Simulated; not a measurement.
# GaP, a composed functional: a self-consistent calculation at fixed positions

Program: an electronic-structure code (development build), plane waves with its own PAW datasets. The cell is a known structure type with other elements put in, at an estimated volume. It was generated, and needn't be a real material.

## Input

Lengths are in Å, energies in eV and positions fractional. Keys for the starting density, mixing and convergence are left out.

```yaml
crystal:
  lattice:
    - [0.0, 2.715705, 2.715705]
    - [2.715705, 0.0, 2.715705]
    - [2.715705, 2.715705, 0.0]
  atoms:
    - { symbol: Ga, position: [0.0, 0.0, 0.0] }
    - { symbol: P, position: [0.25, 0.25, 0.25] }
kpoints:
  mp_grid: { grid: [6, 6, 6], shift: [0.0, 0.0, 0.0] }
magnetization:
  spin_polarized: false
scf:
  occupations: { method: gaussian, width: 0.0719 }
  lower_state_search: "off"
hamiltonian:
  pseudopotentials: { kind: paw }
  xc: { exchange: { pbe: 0.85, rpw86: 0.15 }, correlation: lda }
basis:
  ecutwfc: 420
```

## Result

- Free energy: -4596.0510 eV per cell, -2298.0255 eV per atom (its zero depends on the PAW datasets)
- Energy extrapolated to zero smearing: -4596.0510 eV per cell
- Valence electrons: 18
- k-points at the start of the run: 16
- Spin: not polarised

Electrons near each atom are the smooth valence density's integral over a sphere (radii in Å: Ga 1.40, P 1.39). The spheres may overlap, only waves up to 11 Å⁻¹ are summed, and the values aren't ionic charges.

| Atom | Electrons |
|---|---|
| Ga 1 | 12.34 |
| P 2 | 4.75 |

Long-wave Fourier components of the smooth valence density, as its integral over the cell times exp(-iG·r), in electrons:

| h k l | d, Å | Re | Im |
|---|---|---|---|
| 1 1 1 | 3.136 | 9.33 | 2.06 |
| 0 0 1 | 3.136 | 9.33 | -2.06 |
| 0 1 0 | 3.136 | 9.33 | -2.06 |
| 1 0 0 | 3.136 | 9.33 | -2.06 |
| 0 1 1 | 2.716 | 7.14 | 0.00 |
| 1 0 1 | 2.716 | 7.14 | 0.00 |
| 1 1 0 | 2.716 | 7.14 | 0.00 |
| 1 1 2 | 1.920 | 6.93 | 0.00 |
| 1 -1 0 | 1.920 | 6.93 | 0.00 |
| 0 1 -1 | 1.920 | 6.93 | 0.00 |
| 1 0 -1 | 1.920 | 6.93 | 0.00 |
| 1 2 1 | 1.920 | 6.93 | 0.00 |
| 2 1 1 | 1.920 | 6.93 | 0.00 |
| 0 2 1 | 1.638 | 5.79 | -0.14 |

This state isn't known to be the ground state.
